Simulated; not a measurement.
# Se4Cm2, revPBE0: a self-consistent calculation at fixed positions

Program: an electronic-structure code (development build), plane waves with its own PAW datasets. The cell matches entry 9008340 of the Crystallography Open Database, at 1.036 times its volume per atom.

## Input

Lengths are in Å, energies in eV and positions fractional. Keys for the starting density, mixing and convergence are left out.

```yaml
crystal:
  lattice:
    - [4.144148, 0.0, 0.0]
    - [0.0, 4.144148, 0.0]
    - [0.0, 0.0, 8.467377]
  atoms:
    - { symbol: Se, position: [0.0, 0.0, 0.0], spin: 0.0 }
    - { symbol: Se, position: [0.5, 0.5, 0.0], spin: 0.0 }
    - { symbol: Se, position: [0.5, 0.0, 0.63], spin: 0.0 }
    - { symbol: Se, position: [0.0, 0.5, 0.37], spin: 0.0 }
    - { symbol: Cm, position: [0.5, 0.0, 0.27], spin: 7.0 }
    - { symbol: Cm, position: [0.0, 0.5, 0.73], spin: 7.0 }
kpoints:
  mp_grid: { grid: [3, 3, 1], shift: [0, 0, 0] }
magnetization:
  spin_polarized: true
scf:
  occupations: { method: fermi_dirac }
hamiltonian:
  pseudopotentials: { kind: paw }
  xc: revpbe0
basis:
  ecutwfc: 420
```

## Result

The hybrid ran on the mesh above. Its free energy and density were then corrected to a 4×4×2 mesh, by adding the change that a revPBE run showed between the two meshes.

- Free energy: -54303.7266 eV per cell, -9050.6211 eV per atom (its zero depends on the PAW datasets)
- Valence electrons: 100
- Spin: collinear
- Total spin moment of the cell: about 13.8 μB

Electrons near each atom are the smooth valence density's integral over a sphere (radii in Å: Se 1.40, Cm 1.40). The spheres may overlap, only waves up to 11 Å⁻¹ are summed, and the values aren't ionic charges. The spin moments are the program's own, from other spheres that don't overlap.

| Atom | Electrons | Spin moment, μB |
|---|---|---|
| Se 1 | 14.95 | -0.11 |
| Se 2 | 14.95 | -0.11 |
| Se 3 | 15.12 | -0.05 |
| Se 4 | 15.12 | -0.05 |
| Cm 5 | 15.25 | 6.86 |
| Cm 6 | 15.25 | 6.86 |

Long-wave Fourier components of the smooth valence density, as its integral over the cell times exp(-iG·r), in electrons:

| h k l | d, Å | Re | Im |
|---|---|---|---|
| 0 0 1 | 8.467 | 5.37 | 0.00 |
| 0 1 1 | 3.722 | 0.00 | -4.72 |
| 0 1 -1 | 3.722 | 0.00 | 4.72 |
| 1 0 1 | 3.722 | 0.00 | 4.72 |
| 1 0 -1 | 3.722 | 0.00 | -4.72 |
| 0 1 2 | 2.962 | 0.00 | -17.0 |
| 0 1 -2 | 2.962 | 0.00 | 17.0 |
| 1 0 2 | 2.962 | 0.00 | 17.0 |
| 1 0 -2 | 2.962 | 0.00 | -17.0 |
| 1 1 0 | 2.930 | -18.7 | 0.00 |
| 1 -1 0 | 2.930 | -18.8 | 0.00 |
| 0 0 3 | 2.822 | 43.3 | 0.00 |
| 1 1 1 | 2.769 | 37.0 | 0.00 |
| 1 1 -1 | 2.769 | 37.0 | 0.00 |

This state isn't known to be the ground state. An open f shell has many self-consistent states, and a run often ends in a higher one.
